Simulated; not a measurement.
# SnTl2Cl6, a composed functional: a self-consistent calculation at fixed positions

Program: an electronic-structure code (development build), plane waves with its own PAW datasets. The cell is strained, with displaced atoms. It was generated, and needn't be a real material.

## Input

Lengths are in Å, energies in eV and positions fractional. Keys for the starting density, mixing and convergence are left out.

```yaml
crystal:
  lattice:
    - [0.000366, 4.789128, 4.755628]
    - [4.753657, -0.046274, 4.802267]
    - [4.786939, 4.869049, -0.079555]
  atoms:
    - { symbol: Sn, position: [0.002994, 0.992931, 0.001884] }
    - { symbol: Tl, position: [0.303146, 0.264803, 0.257096] }
    - { symbol: Tl, position: [0.754124, 0.76118, 0.755615] }
    - { symbol: Cl, position: [0.740261, 0.241615, 0.286185] }
    - { symbol: Cl, position: [0.244869, 0.750912, 0.182432] }
    - { symbol: Cl, position: [0.207109, 0.74213, 0.80087] }
    - { symbol: Cl, position: [0.732089, 0.247754, 0.794301] }
    - { symbol: Cl, position: [0.250461, 0.205306, 0.746637] }
    - { symbol: Cl, position: [0.797248, 0.727128, 0.219604] }
kpoints:
  mp_grid: { grid: [3, 3, 3], shift: [0.5, 0.0, 0.0] }
magnetization:
  spin_polarized: false
scf:
  occupations: { method: fermi_dirac, width: 0.0638 }
  lower_state_search: "off"
hamiltonian:
  pseudopotentials: { kind: paw }
  xc: { exchange: r2scan, correlation: pbe }
basis:
  ecutwfc: 500
```

## Result

- Free energy: -35461.5891 eV per cell, -3940.1766 eV per atom (its zero depends on the PAW datasets)
- Energy extrapolated to zero smearing: -35461.5891 eV per cell
- Valence electrons: 82
- k-points at the start of the run: 14
- Spin: not polarised

Electrons near each atom are the smooth valence density's integral over a sphere (radii in Å: Sn 1.40, Tl 1.40, Cl 1.28). The spheres may overlap, only waves up to 11 Å⁻¹ are summed, and the values aren't ionic charges.

| Atom | Electrons |
|---|---|
| Sn 1 | 13.09 |
| Tl 2 | 11.16 |
| Tl 3 | 11.11 |
| Cl 4 | 6.26 |
| Cl 5 | 6.56 |
| Cl 6 | 6.49 |
| Cl 7 | 6.33 |
| Cl 8 | 6.40 |
| Cl 9 | 6.38 |

Long-wave Fourier components of the smooth valence density, as its integral over the cell times exp(-iG·r), in electrons:

| h k l | d, Å | Re | Im |
|---|---|---|---|
| 0 0 1 | 5.631 | 16.8 | 0.08 |
| 0 1 0 | 5.580 | 12.1 | 0.72 |
| 1 1 1 | 5.510 | 18.9 | 0.04 |
| 1 0 0 | 5.510 | 10.6 | 0.29 |
| 1 0 1 | 4.851 | 3.25 | 0.77 |
| 1 1 0 | 4.817 | 2.76 | 7.70 |
| 0 1 1 | 4.770 | 1.09 | 9.18 |
| 0 1 -1 | 3.464 | 16.6 | 2.19 |
| 1 1 2 | 3.413 | 17.1 | -1.61 |
| 1 0 -1 | 3.401 | 16.6 | -3.68 |
| 1 -1 0 | 3.389 | 15.4 | -6.50 |
| 1 2 1 | 3.378 | 15.0 | -6.87 |
| 2 1 1 | 3.374 | 14.3 | -7.81 |
| 1 0 2 | 2.947 | 6.00 | -1.79 |

This state isn't known to be the ground state.
